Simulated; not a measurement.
# GaSc4Se8, r2SCAN: a self-consistent calculation at fixed positions

Program: an electronic-structure code (development build), plane waves with its own PAW datasets. The cell is a slab in vacuum. It was generated, and needn't be a real material.

## Input

Lengths are in Å, energies in eV and positions fractional. Keys for the starting density, mixing and convergence are left out.

```yaml
crystal:
  lattice:
    - [7.420607, 0.0, 0.0]
    - [3.711697, 6.398988, 0.0]
    - [0.0, 0.0, 21.43409359]
  atoms:
    - { symbol: Ga, position: [0.089152, 0.085394, 0.43580351] }
    - { symbol: Sc, position: [0.880579, 0.898217, 0.60171367] }
    - { symbol: Sc, position: [0.894536, 0.487881, 0.60248366] }
    - { symbol: Sc, position: [0.47753, 0.906239, 0.60343553] }
    - { symbol: Sc, position: [0.761446, 0.755715, 0.48660014] }
    - { symbol: Se, position: [0.571371, 0.58548, 0.53725734] }
    - { symbol: Se, position: [0.571491, 0.12794, 0.53843873] }
    - { symbol: Se, position: [0.115337, 0.580078, 0.53873235] }
    - { symbol: Se, position: [0.411346, 0.426625, 0.41209587] }
    - { symbol: Se, position: [0.908837, 0.912657, 0.39656447] }
    - { symbol: Se, position: [0.914317, 0.447377, 0.39839893] }
    - { symbol: Se, position: [0.445474, 0.90885, 0.39830366] }
    - { symbol: Se, position: [0.083781, 0.101955, 0.54851093] }
kpoints:
  mp_grid: { grid: [3, 3, 1], shift: [0.0, 0.0, 0.0] }
magnetization:
  spin_polarized: false
scf:
  occupations: { method: fermi_dirac, width: 0.0108 }
  lower_state_search: "off"
hamiltonian:
  pseudopotentials: { kind: paw }
  xc: r2scan
efield:
  axis: 3
  dipole_correction: true
  amplitude: -0.26
basis:
  ecutwfc: 500
```

## Result

- Free energy: -56183.2857 eV per cell, -4321.7912 eV per atom (its zero depends on the PAW datasets)
- Energy extrapolated to zero smearing: -56183.2816 eV per cell
- Valence electrons: 185
- k-points at the start of the run: 5
- Spin: not polarised

Electrons near each atom are the smooth valence density's integral over a sphere (radii in Å: Ga 1.40, Sc 1.40, Se 1.40). The spheres may overlap, only waves up to 11 Å⁻¹ are summed, and the values aren't ionic charges.

| Atom | Electrons |
|---|---|
| Ga 1 | 12.11 |
| Sc 2 | 9.66 |
| Sc 3 | 9.63 |
| Sc 4 | 9.60 |
| Sc 5 | 9.72 |
| Se 6 | 15.15 |
| Se 7 | 15.18 |
| Se 8 | 15.21 |
| Se 9 | 14.51 |
| Se 10 | 14.85 |
| Se 11 | 14.83 |
| Se 12 | 14.83 |
| Se 13 | 15.17 |

Long-wave Fourier components of the smooth valence density, as its integral over the cell times exp(-iG·r), in electrons:

| h k l | d, Å | Re | Im |
|---|---|---|---|
| 0 0 1 | 21.434 | -161 | -7.31 |
| 0 0 2 | 10.717 | 101 | 9.00 |
| 0 0 3 | 7.145 | -29.4 | -1.54 |
| 1 1 0 | 6.420 | -16.5 | -7.73 |
| 1 0 0 | 6.419 | 11.4 | 12.8 |
| 0 1 0 | 6.399 | 10.6 | 13.4 |
| 1 1 1 | 6.150 | 12.2 | 1.63 |
| 1 1 -1 | 6.150 | 14.1 | 10.6 |
| 1 0 1 | 6.149 | -13.6 | -11.2 |
| 1 0 -1 | 6.149 | -4.49 | -8.94 |
| 0 1 1 | 6.132 | -11.3 | -10.9 |
| 0 1 -1 | 6.132 | -5.11 | -10.2 |
| 1 1 2 | 5.508 | -3.14 | 4.85 |
| 1 1 -2 | 5.508 | -6.97 | -8.80 |

This state isn't known to be the ground state.
